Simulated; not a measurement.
# Pb2Se2Cl6, PBE: a self-consistent calculation at fixed positions

Program: an electronic-structure code (development build), plane waves with its own PAW datasets. The cell is a known structure type with other elements put in, at an estimated volume. It was generated, and needn't be a real material.

## Input

Lengths are in Å, energies in eV and positions fractional. Keys for the starting density, mixing and convergence are left out.

```yaml
crystal:
  lattice:
    - [5.553087, 0.0, 0.0]
    - [0.0, 6.738573, 0.0]
    - [-2.309095, 0.0, 7.771975]
  atoms:
    - { symbol: Pb, position: [0.6386, 0.25, 0.3011] }
    - { symbol: Pb, position: [0.3614, 0.75, 0.6989] }
    - { symbol: Se, position: [0.0847, 0.75, 0.1634] }
    - { symbol: Se, position: [0.9153, 0.25, 0.8366] }
    - { symbol: Cl, position: [0.704, 0.75, 0.124] }
    - { symbol: Cl, position: [0.296, 0.25, 0.876] }
    - { symbol: Cl, position: [0.199, 0.512, 0.338] }
    - { symbol: Cl, position: [0.801, 0.012, 0.662] }
    - { symbol: Cl, position: [0.801, 0.488, 0.662] }
    - { symbol: Cl, position: [0.199, 0.988, 0.338] }
kpoints:
  mp_grid: { grid: [4, 3, 3], shift: [0.0, 0.0, 0.0] }
magnetization:
  spin_polarized: false
scf:
  occupations: { method: fermi_dirac }
  lower_state_search: "off"
hamiltonian:
  pseudopotentials: { kind: paw }
  xc: pbe
basis:
  ecutwfc: 420
```

## Result

- Free energy: -41223.0401 eV per cell, -4122.3040 eV per atom (its zero depends on the PAW datasets)
- Energy extrapolated to zero smearing: -41222.9078 eV per cell
- Valence electrons: 102
- k-points at the start of the run: 14
- Spin: not polarised

Electrons near each atom are the smooth valence density's integral over a sphere (radii in Å: Pb 1.40, Se 1.40, Cl 1.28). The spheres may overlap, only waves up to 11 Å⁻¹ are summed, and the values aren't ionic charges.

| Atom | Electrons |
|---|---|
| Pb 1 | 11.77 |
| Pb 2 | 11.77 |
| Se 3 | 15.62 |
| Se 4 | 15.62 |
| Cl 5 | 6.35 |
| Cl 6 | 6.35 |
| Cl 7 | 6.32 |
| Cl 8 | 6.32 |
| Cl 9 | 6.32 |
| Cl 10 | 6.32 |

Long-wave Fourier components of the smooth valence density, as its integral over the cell times exp(-iG·r), in electrons:

| h k l | d, Å | Re | Im |
|---|---|---|---|
| 0 0 1 | 7.772 | 3.27 | 0.00 |
| 1 0 0 | 5.323 | 13.4 | 0.00 |
| 1 0 -1 | 5.125 | 17.2 | 0.00 |
| 0 1 1 | 5.091 | 11.9 | 0.00 |
| 0 1 -1 | 5.091 | -11.9 | 0.00 |
| 1 1 0 | 4.177 | 19.8 | 0.00 |
| 1 -1 0 | 4.177 | -19.8 | 0.00 |
| 1 1 -1 | 4.079 | -33.8 | 0.00 |
| 1 -1 -1 | 4.079 | 33.8 | 0.00 |
| 1 0 1 | 3.904 | 4.03 | 0.00 |
| 0 0 2 | 3.886 | -34.1 | 0.00 |
| 1 0 -2 | 3.677 | -7.30 | 0.00 |
| 1 1 1 | 3.378 | 21.9 | 0.00 |
| 1 -1 1 | 3.378 | -21.9 | 0.00 |

This state isn't known to be the ground state.
